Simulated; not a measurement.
# ZrBi, r2SCAN: a self-consistent calculation at fixed positions

Program: an electronic-structure code (development build), plane waves with its own PAW datasets. The cell is a known structure type with other elements put in, at an estimated volume, with no exact symmetry. It was generated, and needn't be a real material.

## Input

Lengths are in Å, energies in eV and positions fractional. Keys for the starting density, mixing and convergence are left out.

```yaml
crystal:
  lattice:
    - [-0.04434384, 2.94630381, 2.93932997]
    - [3.05555413, -0.055542, 2.95052915]
    - [3.00951612, 2.91146496, -0.00950398]
  atoms:
    - { symbol: Zr, position: [0.02433, 0.995377, 0.03509] }
    - { symbol: Bi, position: [0.500575, 0.449444, 0.547777] }
kpoints:
  mp_grid: { grid: [5, 5, 5], shift: [0.0, 0.5, 0.5] }
magnetization:
  spin_polarized: false
scf:
  occupations: { method: fermi_dirac }
  lower_state_search: "off"
hamiltonian:
  pseudopotentials: { kind: paw }
  xc: r2scan
basis:
  ecutwfc: 500
```

## Result

- Free energy: -16606.4522 eV per cell, -8303.2261 eV per atom (its zero depends on the PAW datasets)
- Energy extrapolated to zero smearing: -16606.4292 eV per cell
- Valence electrons: 27
- k-points at the start of the run: 63
- Spin: not polarised

Electrons near each atom are the smooth valence density's integral over a sphere (radii in Å: Zr 1.40, Bi 1.40). The spheres may overlap, only waves up to 11 Å⁻¹ are summed, and the values aren't ionic charges.

| Atom | Electrons |
|---|---|
| Zr 1 | 9.95 |
| Bi 2 | 13.18 |

Long-wave Fourier components of the smooth valence density, as its integral over the cell times exp(-iG·r), in electrons:

| h k l | d, Å | Re | Im |
|---|---|---|---|
| 0 1 0 | 3.491 | -1.89 | -2.71 |
| 1 0 0 | 3.473 | -2.43 | -1.02 |
| 0 0 1 | 3.421 | -2.08 | 1.21 |
| 1 1 1 | 3.406 | -2.71 | -2.42 |
| 0 1 1 | 3.054 | 14.0 | -1.01 |
| 1 0 1 | 2.956 | 12.7 | -4.41 |
| 1 1 0 | 2.950 | 13.0 | 1.66 |
| 1 -1 0 | 2.156 | 8.31 | -2.23 |
| 1 2 1 | 2.122 | 7.95 | 0.48 |
| 1 0 -1 | 2.121 | 8.14 | 1.65 |
| 0 1 -1 | 2.095 | 7.18 | 3.59 |
| 1 1 2 | 2.092 | 7.46 | -3.19 |
| 2 1 1 | 2.080 | 7.65 | -1.57 |
| 0 2 1 | 1.847 | -0.75 | -1.65 |

This state isn't known to be the ground state.
